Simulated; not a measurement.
# Y2Os4Si4, r2SCAN: a self-consistent calculation at fixed positions

Program: an electronic-structure code (development build), plane waves with its own PAW datasets. The cell is a slab in vacuum. It was generated, and needn't be a real material.

## Input

Lengths are in Å, energies in eV and positions fractional. Keys for the starting density, mixing and convergence are left out.

```yaml
crystal:
  lattice:
    - [5.734749, 0.0, 0.0]
    - [2.689568, 5.163269, 0.0]
    - [0.0, 0.0, 21.98115094]
  atoms:
    - { symbol: "Y", position: [0.355167, 0.600233, 0.46547791] }
    - { symbol: "Y", position: [0.854937, 0.118221, 0.6109857] }
    - { symbol: Os, position: [0.363685, 0.119105, 0.38669495] }
    - { symbol: Os, position: [0.855733, 0.646172, 0.54339142] }
    - { symbol: Os, position: [0.865764, 0.605471, 0.38938406] }
    - { symbol: Os, position: [0.381667, 0.090836, 0.52954694] }
    - { symbol: Si, position: [0.753564, 0.022869, 0.46414209] }
    - { symbol: Si, position: [0.246528, 0.490011, 0.60675591] }
    - { symbol: Si, position: [0.010539, 0.229805, 0.46518809] }
    - { symbol: Si, position: [0.442323, 0.780927, 0.61330505] }
kpoints:
  mp_grid: { grid: [4, 4, 1], shift: [0.0, 0.5, 0.0] }
magnetization:
  spin_polarized: false
scf:
  occupations: { method: fermi_dirac }
  lower_state_search: "off"
hamiltonian:
  pseudopotentials: { kind: paw }
  xc: r2scan
efield:
  axis: 3
  dipole_correction: true
basis:
  ecutwfc: 500
```

## Result

- Free energy: -55859.7509 eV per cell, -5585.9751 eV per atom (its zero depends on the PAW datasets)
- Energy extrapolated to zero smearing: -55859.5783 eV per cell
- Valence electrons: 102
- k-points at the start of the run: 8
- Spin: not polarised

Electrons near each atom are the smooth valence density's integral over a sphere (radii in Å: Y 1.40, Os 1.40, Si 1.40). The spheres may overlap, only waves up to 11 Å⁻¹ are summed, and the values aren't ionic charges.

| Atom | Electrons |
|---|---|
| Y 1 | 8.69 |
| Y 2 | 8.66 |
| Os 3 | 14.47 |
| Os 4 | 14.73 |
| Os 5 | 14.43 |
| Os 6 | 14.92 |
| Si 7 | 3.56 |
| Si 8 | 3.30 |
| Si 9 | 3.72 |
| Si 10 | 3.29 |

Long-wave Fourier components of the smooth valence density, as its integral over the cell times exp(-iG·r), in electrons:

| h k l | d, Å | Re | Im |
|---|---|---|---|
| 0 0 1 | 21.981 | -87.4 | -5.45 |
| 0 0 2 | 10.991 | 51.4 | 6.89 |
| 0 0 3 | 7.327 | -12.3 | -2.39 |
| 0 0 4 | 5.495 | -13.3 | -6.67 |
| 0 1 0 | 5.163 | 2.41 | 1.42 |
| 1 0 0 | 5.086 | -1.29 | -0.02 |
| 0 1 1 | 5.027 | -1.80 | 1.42 |
| 0 1 -1 | 5.027 | -1.76 | -5.36 |
| 1 0 1 | 4.955 | -2.01 | 2.93 |
| 1 0 -1 | 4.955 | 5.59 | -1.77 |
| 1 1 0 | 4.940 | -34.8 | -2.25 |
| 1 1 1 | 4.819 | 27.7 | 15.2 |
| 1 1 -1 | 4.819 | 32.1 | -11.9 |
| 0 1 2 | 4.673 | 0.40 | -2.31 |

This state isn't known to be the ground state.
